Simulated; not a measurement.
# Sr4N8Pb2, PBE: a self-consistent calculation at fixed positions

Program: an electronic-structure code (development build), plane waves with its own PAW datasets. The cell is a slab in vacuum. It was generated, and needn't be a real material.

## Input

Lengths are in Å, energies in eV and positions fractional. Keys for the starting density, mixing and convergence are left out.

```yaml
crystal:
  lattice:
    - [3.505352, 0.0, 0.0]
    - [-0.037495, 6.136301, 0.0]
    - [0.0, 0.0, 23.76891578]
  atoms:
    - { symbol: Sr, position: [0.495528, 0.08335, 0.31937024] }
    - { symbol: Sr, position: [0.510875, 0.920054, 0.46808198] }
    - { symbol: Sr, position: [0.538751, 0.569384, 0.68510129] }
    - { symbol: Sr, position: [0.528602, 0.407471, 0.52970001] }
    - { symbol: "N", position: [0.980919, 0.350163, 0.31309785] }
    - { symbol: "N", position: [0.020975, 0.648855, 0.47544696] }
    - { symbol: "N", position: [0.031016, 0.831512, 0.68690216] }
    - { symbol: "N", position: [0.044978, 0.144353, 0.52809619] }
    - { symbol: "N", position: [0.520794, 0.203436, 0.63099025] }
    - { symbol: "N", position: [0.519822, 0.779997, 0.58667699] }
    - { symbol: "N", position: [0.466438, 0.717827, 0.36921123] }
    - { symbol: "N", position: [0.522488, 0.259827, 0.41531736] }
    - { symbol: Pb, position: [0.020407, 0.988013, 0.60956098] }
    - { symbol: Pb, position: [0.003414, 0.504721, 0.39397418] }
kpoints:
  mp_grid: { grid: [5, 3, 1], shift: [0.0, 0.0, 0.0] }
magnetization:
  spin_polarized: false
scf:
  occupations: { method: fermi_dirac }
hamiltonian:
  pseudopotentials: { kind: paw }
  xc: pbe
basis:
  ecutwfc: 420
```

## Result

- Free energy: -41047.2079 eV per cell, -2931.9434 eV per atom (its zero depends on the PAW datasets)
- Energy extrapolated to zero smearing: -41046.8058 eV per cell
- Valence electrons: 108
- k-points at the start of the run: 8
- Spin: not polarised

Electrons near each atom are the smooth valence density's integral over a sphere (radii in Å: Sr 1.40, N 1.02, Pb 1.40). The spheres may overlap, only waves up to 11 Å⁻¹ are summed, and the values aren't ionic charges.

| Atom | Electrons |
|---|---|
| Sr 1 | 8.23 |
| Sr 2 | 8.28 |
| Sr 3 | 8.21 |
| Sr 4 | 8.26 |
| N 5 | 4.59 |
| N 6 | 4.70 |
| N 7 | 4.66 |
| N 8 | 4.69 |
| N 9 | 4.59 |
| N 10 | 4.61 |
| N 11 | 4.61 |
| N 12 | 4.60 |
| Pb 13 | 12.38 |
| Pb 14 | 12.29 |

Long-wave Fourier components of the smooth valence density, as its integral over the cell times exp(-iG·r), in electrons:

| h k l | d, Å | Re | Im |
|---|---|---|---|
| 0 0 1 | 23.769 | -78.0 | 0.38 |
| 0 0 2 | 11.884 | 17.0 | 0.19 |
| 0 0 3 | 7.923 | 21.6 | -1.12 |
| 0 1 0 | 6.136 | 0.63 | 0.49 |
| 0 0 4 | 5.942 | -18.5 | 1.21 |
| 0 1 1 | 5.941 | -10.4 | 7.21 |
| 0 1 -1 | 5.941 | 8.72 | -7.70 |
| 0 1 2 | 5.452 | 5.83 | -15.7 |
| 0 1 -2 | 5.452 | -4.22 | 15.1 |
| 0 1 3 | 4.851 | 8.71 | 19.4 |
| 0 1 -3 | 4.851 | -8.04 | -18.0 |
| 0 0 5 | 4.754 | -1.24 | -0.50 |
| 0 1 4 | 4.269 | -15.4 | -11.8 |
| 0 1 -4 | 4.269 | 12.0 | 9.93 |

This state isn't known to be the ground state.
